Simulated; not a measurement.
# F6V2, PBE: a self-consistent calculation at fixed positions

Program: an electronic-structure code (development build), plane waves with its own PAW datasets. The cell is a known structure type with other elements put in, at an estimated volume. It was generated, and needn't be a real material.

## Input

Lengths are in Å, energies in eV and positions fractional. Keys for the starting density, mixing and convergence are left out.

```yaml
crystal:
  lattice:
    - [2.393748, -4.625916, 0.0]
    - [2.393748, -1.693616, -4.304739]
    - [5.666657, 0.0, 0.0]
  atoms:
    - { symbol: F, position: [0.38, 0.75, 0.75] }
    - { symbol: F, position: [0.12, 0.38, 0.75] }
    - { symbol: F, position: [0.75, 0.12, 0.75] }
    - { symbol: F, position: [0.62, 0.25, 0.25] }
    - { symbol: F, position: [0.88, 0.62, 0.25] }
    - { symbol: F, position: [0.25, 0.88, 0.25] }
    - { symbol: V, position: [0.0, 0.0, 0.0] }
    - { symbol: V, position: [0.5, 0.5, 0.5] }
kpoints:
  mp_grid: { grid: [4, 4, 4], shift: [0.0, 0.0, 0.5] }
magnetization:
  spin_polarized: false
scf:
  occupations: { method: fermi_dirac }
  lower_state_search: "off"
hamiltonian:
  pseudopotentials: { kind: paw }
  xc: pbe
basis:
  ecutwfc: 420
```

## Result

- Free energy: -10679.1962 eV per cell, -1334.8995 eV per atom (its zero depends on the PAW datasets)
- Energy extrapolated to zero smearing: -10678.9533 eV per cell
- Valence electrons: 68
- k-points at the start of the run: 10
- Spin: not polarised

Electrons near each atom are the smooth valence density's integral over a sphere (radii in Å: F 0.96, V 1.40). The spheres may overlap, only waves up to 11 Å⁻¹ are summed, and the values aren't ionic charges.

| Atom | Electrons |
|---|---|
| F 1 | 6.68 |
| F 2 | 6.68 |
| F 3 | 6.68 |
| F 4 | 6.68 |
| F 5 | 6.68 |
| F 6 | 6.68 |
| V 7 | 12.16 |
| V 8 | 12.16 |

Long-wave Fourier components of the smooth valence density, as its integral over the cell times exp(-iG·r), in electrons:

| h k l | d, Å | Re | Im |
|---|---|---|---|
| 0 1 1 | 3.823 | 23.1 | 0.00 |
| 1 0 1 | 3.823 | 23.1 | 0.00 |
| 1 1 0 | 3.823 | 23.1 | 0.00 |
| 1 1 2 | 2.815 | 11.7 | 0.00 |
| 0 1 -1 | 2.815 | 11.7 | 0.00 |
| 1 0 -1 | 2.815 | 11.7 | 0.00 |
| 1 2 1 | 2.604 | 0.46 | 0.00 |
| 1 -1 0 | 2.604 | 0.46 | 0.00 |
| 2 1 1 | 2.604 | 0.46 | 0.00 |
| 0 0 2 | 2.401 | -14.5 | 0.00 |
| 1 2 2 | 2.289 | -22.3 | 0.00 |
| 2 1 2 | 2.289 | 22.3 | 0.00 |
| 1 2 0 | 2.289 | 22.3 | 0.00 |
| 1 -1 1 | 2.289 | -22.3 | 0.00 |

This state isn't known to be the ground state.
